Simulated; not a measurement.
# CsScS2, BLYP: a self-consistent calculation at fixed positions

Program: an electronic-structure code (development build), plane waves with its own PAW datasets. The cell is a known structure type with other elements put in, then strained and with its atoms displaced. It was generated, and needn't be a real material.

## Input

Lengths are in Å, energies in eV and positions fractional. Keys for the starting density, mixing and convergence are left out.

```yaml
crystal:
  lattice:
    - [1.832914, 3.241184, -0.093363]
    - [-1.941353, 3.303792, 0.018435]
    - [-0.184302, -2.266957, 7.5623]
  atoms:
    - { symbol: Cs, position: [0.870363, 0.031978, 0.005599] }
    - { symbol: Sc, position: [0.554113, 0.502602, 0.508114] }
    - { symbol: S, position: [0.207856, 0.258521, 0.675034] }
    - { symbol: S, position: [0.693886, 0.813379, 0.32141] }
kpoints:
  mp_grid: { grid: [6, 6, 3], shift: [0.5, 0.5, 0.5] }
magnetization:
  spin_polarized: false
scf:
  occupations: { method: fermi_dirac }
  lower_state_search: "off"
hamiltonian:
  pseudopotentials: { kind: paw }
  xc: blyp
basis:
  ecutwfc: 420
```

## Result

- Free energy: -9650.2645 eV per cell, -2412.5661 eV per atom (its zero depends on the PAW datasets)
- Energy extrapolated to zero smearing: -9650.2645 eV per cell
- Valence electrons: 32
- k-points at the start of the run: 54
- Spin: not polarised

Electrons near each atom are the smooth valence density's integral over a sphere (radii in Å: Cs 1.40, Sc 1.40, S 1.32). The spheres may overlap, only waves up to 11 Å⁻¹ are summed, and the values aren't ionic charges.

| Atom | Electrons |
|---|---|
| Cs 1 | 6.77 |
| Sc 2 | 9.81 |
| S 3 | 5.57 |
| S 4 | 5.49 |

Long-wave Fourier components of the smooth valence density, as its integral over the cell times exp(-iG·r), in electrons:

| h k l | d, Å | Re | Im |
|---|---|---|---|
| 0 0 1 | 7.526 | -7.26 | 0.16 |
| 0 0 2 | 3.763 | 7.14 | -1.15 |
| 0 1 0 | 3.298 | -2.22 | -0.85 |
| 1 1 -1 | 3.248 | -1.58 | 4.30 |
| 1 0 0 | 3.158 | -4.11 | 4.54 |
| 1 0 -1 | 3.147 | 3.51 | -0.98 |
| 0 1 -1 | 3.146 | 4.29 | 1.04 |
| 1 1 0 | 3.121 | 2.98 | -0.93 |
| 0 1 1 | 2.909 | 13.1 | -1.97 |
| 1 1 -2 | 2.860 | 11.5 | 0.40 |
| 1 0 1 | 2.723 | 11.0 | 0.83 |
| 1 0 -2 | 2.702 | -0.64 | 4.27 |
| 0 1 -2 | 2.622 | -0.68 | -1.47 |
| 1 1 1 | 2.619 | -1.04 | 3.65 |

This state isn't known to be the ground state.
